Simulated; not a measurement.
# Se4SnCdTi2, a composed functional +U: a self-consistent calculation at fixed positions

Program: an electronic-structure code (development build), plane waves with its own PAW datasets. The cell is a known structure type with other elements put in, at an estimated volume. It was generated, and needn't be a real material.

## Input

Lengths are in Å, energies in eV and positions fractional. Keys for the starting density, mixing and convergence are left out.

```yaml
crystal:
  lattice:
    - [0.0, 5.85155901, 0.0]
    - [5.85155901, 0.0, 0.0]
    - [2.9257795, 2.9257795, -5.71940563]
  atoms:
    - { symbol: Se, position: [0.39975, 0.39975, 0.7247] }
    - { symbol: Se, position: [0.60025, 0.12445, 0.2753] }
    - { symbol: Se, position: [0.87555, 0.87555, 0.7247] }
    - { symbol: Se, position: [0.12445, 0.60025, 0.2753] }
    - { symbol: Sn, position: [0.5, 0.5, 0.0] }
    - { symbol: Cd, position: [0.0, 0.0, 0.0] }
    - { symbol: Ti, position: [0.75, 0.25, 0.5] }
    - { symbol: Ti, position: [0.25, 0.75, 0.5] }
kpoints:
  mp_grid: { grid: [4, 4, 3], shift: [0.0, 0.0, 0.0] }
magnetization:
  spin_polarized: false
scf:
  occupations: { method: cold, width: 0.0165 }
  lower_state_search: "off"
hamiltonian:
  pseudopotentials: { kind: paw }
  xc: { exchange: { pbe: 0.39, rpbe: 0.61 }, correlation: lyp }
  hubbard:
    projectors: all-electron-ortho-atomic
    sites: [{ species: Ti, l: d, u_eff: 5.09 }]
basis:
  ecutwfc: 420
```

## Result

- Free energy: -41172.1075 eV per cell, -5146.5134 eV per atom (its zero depends on the PAW datasets)
- Energy extrapolated to zero smearing: -41172.1075 eV per cell
- Valence electrons: 122
- k-points at the start of the run: 17
- Spin: not polarised

Electrons near each atom are the smooth valence density's integral over a sphere (radii in Å: Se 1.40, Sn 1.40, Cd 1.40, Ti 1.40). The spheres may overlap, only waves up to 11 Å⁻¹ are summed, and the values aren't ionic charges.

| Atom | Electrons |
|---|---|
| Se 1 | 15.38 |
| Se 2 | 15.38 |
| Se 3 | 15.38 |
| Se 4 | 15.38 |
| Sn 5 | 12.53 |
| Cd 6 | 18.75 |
| Ti 7 | 11.08 |
| Ti 8 | 11.08 |

Eigenvalues of the Hubbard occupation matrices (for one spin):

- Ti 7 3d: 0.09 0.10 0.10 0.18 0.93
- Ti 8 3d: 0.09 0.10 0.10 0.18 0.93

Long-wave Fourier components of the smooth valence density, as its integral over the cell times exp(-iG·r), in electrons:

| h k l | d, Å | Re | Im |
|---|---|---|---|
| 0 1 0 | 5.210 | 3.16 | -0.01 |
| 1 0 0 | 5.210 | 3.16 | -0.01 |
| 0 1 1 | 5.210 | 3.16 | 0.00 |
| 1 0 1 | 5.210 | 3.16 | 0.00 |
| 1 1 1 | 4.138 | 8.28 | 0.00 |
| 1 -1 0 | 4.138 | 8.28 | 0.00 |
| 1 1 0 | 3.352 | 39.1 | 46.2 |
| 1 -1 1 | 3.352 | 39.1 | 46.2 |
| 1 -1 -1 | 3.352 | 39.1 | -46.2 |
| 1 1 2 | 3.352 | 39.1 | -46.2 |
| 0 1 -1 | 3.195 | 8.38 | 0.01 |
| 1 0 -1 | 3.195 | 8.38 | 0.01 |
| 0 1 2 | 3.195 | 8.38 | -0.01 |
| 1 0 2 | 3.195 | 8.38 | -0.01 |

A later search on this cell and these settings reached a lower state, so the state above isn't the ground state.
